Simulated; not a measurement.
# HoF6Rb2K, PBE: a self-consistent calculation at fixed positions

Program: an electronic-structure code (development build), plane waves with its own PAW datasets. The cell is a known structure type with other elements put in, at an estimated volume. It was generated, and needn't be a real material.

## Input

Lengths are in Å, energies in eV and positions fractional. Keys for the starting density, mixing and convergence are left out.

```yaml
crystal:
  lattice:
    - [0.0, 4.5066021, 4.5066021]
    - [4.5066021, 0.0, 4.5066021]
    - [4.5066021, 4.5066021, 0.0]
  atoms:
    - { symbol: Ho, position: [0.0, 0.0, 0.0] }
    - { symbol: F, position: [0.78, 0.22, 0.22] }
    - { symbol: F, position: [0.22, 0.78, 0.22] }
    - { symbol: F, position: [0.22, 0.78, 0.78] }
    - { symbol: F, position: [0.78, 0.22, 0.78] }
    - { symbol: F, position: [0.22, 0.22, 0.78] }
    - { symbol: F, position: [0.78, 0.78, 0.22] }
    - { symbol: Rb, position: [0.25, 0.25, 0.25] }
    - { symbol: Rb, position: [0.75, 0.75, 0.75] }
    - { symbol: K, position: [0.5, 0.5, 0.5] }
kpoints:
  mp_grid: { grid: [4, 4, 4], shift: [0.0, 0.0, 0.0] }
magnetization:
  spin_polarized: true
scf:
  occupations: { method: gaussian, width: 0.0101 }
hamiltonian:
  pseudopotentials: { kind: paw }
  xc: pbe
basis:
  ecutwfc: 420
```

## Result

- Free energy: -24255.5111 eV per cell, -2425.5511 eV per atom (its zero depends on the PAW datasets)
- Energy extrapolated to zero smearing: -24255.5111 eV per cell
- Valence electrons: 90
- k-points at the start of the run: 8
- Spin: collinear
- Total spin moment of the cell: about 4.0 μB

Electrons near each atom are the smooth valence density's integral over a sphere (radii in Å: Ho 1.40, F 0.96, Rb 1.40, K 1.40). The spheres may overlap, only waves up to 11 Å⁻¹ are summed, and the values aren't ionic charges. The spin moments are the program's own, from other spheres that don't overlap.

| Atom | Electrons | Spin moment, μB |
|---|---|---|
| Ho 1 | 20.05 | 3.80 |
| F 2 | 6.77 | 0.01 |
| F 3 | 6.77 | 0.01 |
| F 4 | 6.77 | 0.01 |
| F 5 | 6.77 | 0.01 |
| F 6 | 6.77 | 0.01 |
| F 7 | 6.77 | 0.01 |
| Rb 8 | 7.44 | 0.00 |
| Rb 9 | 7.44 | 0.00 |
| K 10 | 7.94 | 0.00 |

Long-wave Fourier components of the smooth valence density, as its integral over the cell times exp(-iG·r), in electrons:

| h k l | d, Å | Re | Im |
|---|---|---|---|
| 0 0 1 | 5.204 | 17.8 | 0.00 |
| 0 1 0 | 5.204 | 17.8 | 0.00 |
| 1 0 0 | 5.204 | 17.8 | 0.00 |
| 1 1 1 | 5.204 | 17.8 | 0.00 |
| 0 1 1 | 4.507 | 25.0 | 0.00 |
| 1 0 1 | 4.507 | 25.0 | 0.00 |
| 1 1 0 | 4.507 | 25.0 | 0.00 |
| 0 1 -1 | 3.187 | 18.6 | 0.00 |
| 1 0 -1 | 3.187 | 18.6 | 0.00 |
| 1 1 2 | 3.187 | 18.6 | 0.00 |
| 1 -1 0 | 3.187 | 18.6 | 0.00 |
| 1 2 1 | 3.187 | 18.6 | 0.00 |
| 2 1 1 | 3.187 | 18.6 | 0.00 |
| 1 1 -1 | 2.718 | 6.32 | 0.00 |

This state isn't known to be the ground state. An open f shell has many self-consistent states, and a run often ends in a higher one.
